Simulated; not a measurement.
# SmO6MoBa2, PBE +U: a self-consistent calculation at fixed positions

Program: an electronic-structure code (development build), plane waves with its own PAW datasets. The cell matches entry 4002377 of the Crystallography Open Database, at 1.046 times its volume per atom.

## Input

Lengths are in Å, energies in eV and positions fractional. Keys for the starting density, mixing and convergence are left out.

```yaml
crystal:
  lattice:
    - [-3.04001277, 3.04001277, 4.31435813]
    - [3.04001277, -3.04001277, 4.31435813]
    - [3.04001277, 3.04001277, -4.31435813]
  atoms:
    - { symbol: Sm, position: [0.5, 0.5, 0.0], spin: 5.0 }
    - { symbol: O, position: [0.232, 0.232, 0.0] }
    - { symbol: O, position: [0.768, 0.768, 0.0] }
    - { symbol: Mo, position: [0.0, 0.0, 0.0], spin: 2.0 }
    - { symbol: Ba, position: [0.75, 0.25, 0.5] }
    - { symbol: Ba, position: [0.25, 0.75, 0.5] }
    - { symbol: O, position: [0.2341, 0.2341, 0.4682] }
    - { symbol: O, position: [0.2341, 0.7659, 0.0] }
    - { symbol: O, position: [0.7659, 0.7659, 0.5318] }
    - { symbol: O, position: [0.7659, 0.2341, 0.0] }
kpoints:
  mp_grid: { grid: [4, 4, 4], shift: [0.0, 0.0, 0.0] }
magnetization:
  spin_polarized: true
scf:
  occupations: { method: tetrahedron }
hamiltonian:
  pseudopotentials: { kind: paw }
  xc: pbe
  hubbard:
    projectors: all-electron-ortho-atomic
    sites:
      - { species: Mo, l: d, u_eff: 2.57 }
      - { species: Sm, l: f, u_eff: 3.43 }
basis:
  ecutwfc: 420
```

## Result

- Free energy: -28512.5986 eV per cell, -2851.2599 eV per atom (its zero depends on the PAW datasets)
- Valence electrons: 86
- k-points at the start of the run: 36 (the crystal's symmetry wasn't imposed)
- Spin: collinear
- Total spin moment of the cell: about 6.0 μB

Electrons near each atom are the smooth valence density's integral over a sphere (radii in Å: Sm 1.40, O 0.95, Mo 1.40, Ba 1.40). The spheres may overlap, only waves up to 11 Å⁻¹ are summed, and the values aren't ionic charges. The spin moments are the program's own, from other spheres that don't overlap.

| Atom | Electrons | Spin moment, μB |
|---|---|---|
| Sm 1 | 13.85 | 4.89 |
| O 2 | 5.68 | -0.02 |
| O 3 | 5.68 | -0.02 |
| Mo 4 | 13.06 | 0.56 |
| Ba 5 | 7.32 | 0.01 |
| Ba 6 | 7.32 | 0.01 |
| O 7 | 5.67 | -0.02 |
| O 8 | 5.67 | -0.02 |
| O 9 | 5.67 | -0.02 |
| O 10 | 5.67 | -0.02 |

Long-wave Fourier components of the smooth valence density, as its integral over the cell times exp(-iG·r), in electrons:

| h k l | d, Å | Re | Im |
|---|---|---|---|
| 0 1 0 | 4.970 | 1.90 | 0.00 |
| 0 1 -1 | 4.970 | 1.92 | 0.00 |
| 1 0 0 | 4.970 | 1.92 | 0.00 |
| 1 0 -1 | 4.970 | 1.92 | 0.00 |
| 1 1 -1 | 4.314 | 21.0 | 0.00 |
| 0 0 1 | 4.299 | 20.9 | 0.00 |
| 1 -1 0 | 4.299 | 20.9 | 0.00 |
| 0 2 -1 | 3.045 | 14.6 | 0.00 |
| 1 1 0 | 3.045 | 14.6 | 0.00 |
| 1 1 -2 | 3.045 | 14.7 | 0.00 |
| 2 0 -1 | 3.045 | 14.7 | 0.00 |
| 1 -1 1 | 3.040 | 14.6 | 0.00 |
| 1 -1 -1 | 3.040 | 14.5 | 0.00 |
| 1 2 -2 | 2.600 | -2.14 | 0.00 |

This state isn't known to be the ground state. An open f shell has many self-consistent states, and a run often ends in a higher one.
